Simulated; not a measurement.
# Sb2N4H8, a composed functional: a self-consistent calculation at fixed positions

Program: an electronic-structure code (development build), plane waves with its own PAW datasets. The cell is a known structure type with other elements put in, then strained and with its atoms displaced. It was generated, and needn't be a real material.

## Input

Lengths are in Å, energies in eV and positions fractional. Keys for the starting density, mixing and convergence are left out.

```yaml
crystal:
  lattice:
    - [-0.052058, 5.259422, 0.066837]
    - [5.430439, -0.052058, -0.120597]
    - [2.809876, 2.536796, -5.399083]
  atoms:
    - { symbol: Sb, position: [0.995728, 0.99182, 0.003271] }
    - { symbol: Sb, position: [0.745869, 0.25098, 0.494663] }
    - { symbol: "N", position: [0.239719, 0.237741, 0.515102] }
    - { symbol: "N", position: [0.000366, 0.501468, 0.001816] }
    - { symbol: "N", position: [0.509639, 0.999439, 0.978287] }
    - { symbol: "N", position: [0.767542, 0.745525, 0.486744] }
    - { symbol: H, position: [0.85506, 0.69805, 0.593776] }
    - { symbol: H, position: [0.456131, 0.805247, 0.081576] }
    - { symbol: H, position: [0.546868, 0.684395, 0.60986] }
    - { symbol: H, position: [0.454791, 0.1205, 0.092348] }
    - { symbol: H, position: [0.90097, 0.550222, 0.89989] }
    - { symbol: H, position: [0.301471, 0.13878, 0.39177] }
    - { symbol: H, position: [0.218131, 0.544713, 0.898008] }
    - { symbol: H, position: [0.300528, 0.449401, 0.406724] }
kpoints:
  mp_grid: { grid: [4, 4, 4], shift: [0.0, 0.0, 0.0] }
magnetization:
  spin_polarized: false
scf:
  occupations: { method: fermi_dirac }
  lower_state_search: "off"
hamiltonian:
  pseudopotentials: { kind: paw }
  xc: { exchange: r2scan, correlation: pbesol }
basis:
  ecutwfc: 500
```

## Result

- Free energy: -14685.3929 eV per cell, -1048.9566 eV per atom (its zero depends on the PAW datasets)
- Energy extrapolated to zero smearing: -14685.3639 eV per cell
- Valence electrons: 58
- k-points at the start of the run: 36
- Spin: not polarised

Electrons near each atom are the smooth valence density's integral over a sphere (radii in Å: Sb 1.40, N 1.02, H 0.66). The spheres may overlap, only waves up to 11 Å⁻¹ are summed, and the values aren't ionic charges.

| Atom | Electrons |
|---|---|
| Sb 1 | 12.77 |
| Sb 2 | 12.77 |
| N 3 | 5.09 |
| N 4 | 5.21 |
| N 5 | 5.14 |
| N 6 | 5.21 |
| H 7 | 1.16 |
| H 8 | 1.15 |
| H 9 | 0.87 |
| H 10 | 0.74 |
| H 11 | 1.10 |
| H 12 | 0.80 |
| H 13 | 0.91 |
| H 14 | 0.98 |

Long-wave Fourier components of the smooth valence density, as its integral over the cell times exp(-iG·r), in electrons:

| h k l | d, Å | Re | Im |
|---|---|---|---|
| 0 0 1 | 5.367 | 0.07 | 0.08 |
| 0 1 1 | 4.931 | 10.7 | 11.5 |
| 1 0 0 | 4.768 | 10.9 | 11.0 |
| 0 1 0 | 4.758 | 10.5 | -9.86 |
| 1 0 1 | 4.676 | 11.0 | -10.8 |
| 1 -1 0 | 3.811 | 0.06 | -1.01 |
| 1 1 1 | 3.741 | 0.00 | 0.10 |
| 1 -1 -1 | 3.182 | 1.94 | 1.20 |
| 1 1 2 | 3.088 | 1.68 | 0.34 |
| 1 1 0 | 3.050 | 1.60 | 0.96 |
| 0 1 2 | 3.050 | 9.44 | -8.78 |
| 1 -1 1 | 3.038 | 1.43 | 0.60 |
| 1 0 -1 | 2.992 | 8.62 | -8.80 |
| 0 1 -1 | 2.928 | 9.45 | 9.90 |

This state isn't known to be the ground state.
